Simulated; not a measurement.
# LuI2, a composed functional: a self-consistent calculation at fixed positions

Program: an electronic-structure code (development build), plane waves with its own PAW datasets. The cell is a known structure type with other elements put in, then strained and with its atoms displaced. It was generated, and needn't be a real material.

## Input

Lengths are in Å, energies in eV and positions fractional. Keys for the starting density, mixing and convergence are left out.

```yaml
crystal:
  lattice:
    - [-0.03701, 3.6456, 3.671852]
    - [3.769057, -0.110995, 3.745837]
    - [3.650327, 3.600856, 0.007735]
  atoms:
    - { symbol: Lu, position: [0.984626, 0.98198, 0.061711] }
    - { symbol: I, position: [0.235603, 0.286249, 0.265368] }
    - { symbol: I, position: [0.747838, 0.767806, 0.729815] }
kpoints:
  mp_grid: { grid: [4, 4, 4], shift: [0.5, 0.5, 0.5] }
magnetization:
  spin_polarized: false
scf:
  occupations: { method: fermi_dirac }
  lower_state_search: "off"
hamiltonian:
  pseudopotentials: { kind: paw }
  xc: { exchange: r2scan, correlation: pbesol }
basis:
  ecutwfc: 500
```

## Result

- Free energy: -29833.5678 eV per cell, -9944.5226 eV per atom (its zero depends on the PAW datasets)
- Energy extrapolated to zero smearing: -29833.5245 eV per cell
- Valence electrons: 59
- k-points at the start of the run: 32
- Spin: not polarised

Electrons near each atom are the smooth valence density's integral over a sphere (radii in Å: Lu 1.40, I 1.40). The spheres may overlap, only waves up to 11 Å⁻¹ are summed, and the values aren't ionic charges.

| Atom | Electrons |
|---|---|
| Lu 1 | 22.74 |
| I 2 | 15.19 |
| I 3 | 15.21 |

Long-wave Fourier components of the smooth valence density, as its integral over the cell times exp(-iG·r), in electrons:

| h k l | d, Å | Re | Im |
|---|---|---|---|
| 0 1 0 | 4.393 | 18.7 | 2.56 |
| 1 0 0 | 4.279 | 21.0 | 2.00 |
| 1 1 1 | 4.221 | 23.0 | -3.89 |
| 0 0 1 | 4.210 | 15.6 | -7.63 |
| 0 1 1 | 3.725 | -4.83 | -1.58 |
| 1 1 0 | 3.704 | -4.95 | 6.80 |
| 1 0 1 | 3.676 | -5.32 | -7.08 |
| 1 -1 0 | 2.673 | 33.6 | 3.71 |
| 1 2 1 | 2.655 | 33.0 | -5.79 |
| 0 1 -1 | 2.632 | 31.4 | 4.32 |
| 1 0 -1 | 2.599 | 31.3 | 7.94 |
| 2 1 1 | 2.587 | 33.1 | -2.16 |
| 1 1 2 | 2.563 | 29.9 | -9.81 |
| 0 2 1 | 2.286 | 17.3 | -3.41 |

This state isn't known to be the ground state.
